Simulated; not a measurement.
# Ge4Lu4Au4, PBE: a self-consistent calculation at fixed positions

Program: an electronic-structure code (development build), plane waves with its own PAW datasets. The cell is strained, with displaced atoms. It was generated, and needn't be a real material.

## Input

Lengths are in Å, energies in eV and positions fractional. Keys for the starting density, mixing and convergence are left out.

```yaml
crystal:
  lattice:
    - [6.644162, 3.751825, -0.052612]
    - [-2.289605, 3.881528, 0.070415]
    - [4.36692, 0.009567, 7.020064]
  atoms:
    - { symbol: Ge, position: [0.022167, 0.632138, 0.293362] }
    - { symbol: Ge, position: [0.530646, 0.14833, 0.300329] }
    - { symbol: Ge, position: [0.440753, 0.910065, 0.813195] }
    - { symbol: Ge, position: [0.911888, 0.387079, 0.745858] }
    - { symbol: Lu, position: [0.023669, 0.998754, 0.970306] }
    - { symbol: Lu, position: [0.502246, 0.456299, 0.980968] }
    - { symbol: Lu, position: [0.262674, 0.739808, 0.487684] }
    - { symbol: Lu, position: [0.71378, 0.247956, 0.502459] }
    - { symbol: Au, position: [0.322371, 0.354056, 0.665072] }
    - { symbol: Au, position: [0.813881, 0.830409, 0.71808] }
    - { symbol: Au, position: [0.226438, 0.051783, 0.230012] }
    - { symbol: Au, position: [0.746154, 0.580327, 0.196132] }
kpoints:
  mp_grid: { grid: [3, 4, 3], shift: [0.0, 0.5, 0.0] }
magnetization:
  spin_polarized: false
scf:
  occupations: { method: fermi_dirac }
  lower_state_search: "off"
hamiltonian:
  pseudopotentials: { kind: paw }
  xc: pbe
basis:
  ecutwfc: 420
```

## Result

- Free energy: -128713.5345 eV per cell, -10726.1279 eV per atom (its zero depends on the PAW datasets)
- Energy extrapolated to zero smearing: -128713.4901 eV per cell
- Valence electrons: 232
- k-points at the start of the run: 18
- Spin: not polarised

Electrons near each atom are the smooth valence density's integral over a sphere (radii in Å: Ge 1.40, Lu 1.40, Au 1.40). The spheres may overlap, only waves up to 11 Å⁻¹ are summed, and the values aren't ionic charges.

| Atom | Electrons |
|---|---|
| Ge 1 | 13.10 |
| Ge 2 | 13.21 |
| Ge 3 | 13.13 |
| Ge 4 | 13.29 |
| Lu 5 | 22.77 |
| Lu 6 | 22.91 |
| Lu 7 | 22.93 |
| Lu 8 | 23.01 |
| Au 9 | 18.05 |
| Au 10 | 18.19 |
| Au 11 | 18.01 |
| Au 12 | 17.98 |

Long-wave Fourier components of the smooth valence density, as the integral over the cell of the density times exp(-iG·r), in electrons:

| h k l | d, Å | Re | Im |
|---|---|---|---|
| 0 0 1 | 7.078 | -7.66 | 4.01 |
| 1 0 0 | 6.753 | -6.88 | -0.26 |
| 1 0 1 | 6.678 | -1.45 | 2.54 |
| 0 1 0 | 4.332 | -1.02 | -3.85 |
| 0 1 -1 | 4.253 | 2.86 | 2.85 |
| 1 0 -1 | 4.037 | 9.31 | 3.54 |
| 1 0 2 | 3.989 | -7.03 | -12.7 |
| 1 -1 1 | 3.910 | 26.4 | 5.15 |
| 1 1 0 | 3.847 | 31.7 | 3.56 |
| 2 0 1 | 3.814 | 24.9 | 4.80 |
| 0 0 2 | 3.539 | -4.52 | 3.90 |
| 1 -1 0 | 3.474 | 1.61 | -38.8 |
| 1 1 1 | 3.409 | -6.77 | -23.0 |
| 2 0 0 | 3.377 | -9.10 | 13.5 |

This state isn't known to be the ground state.
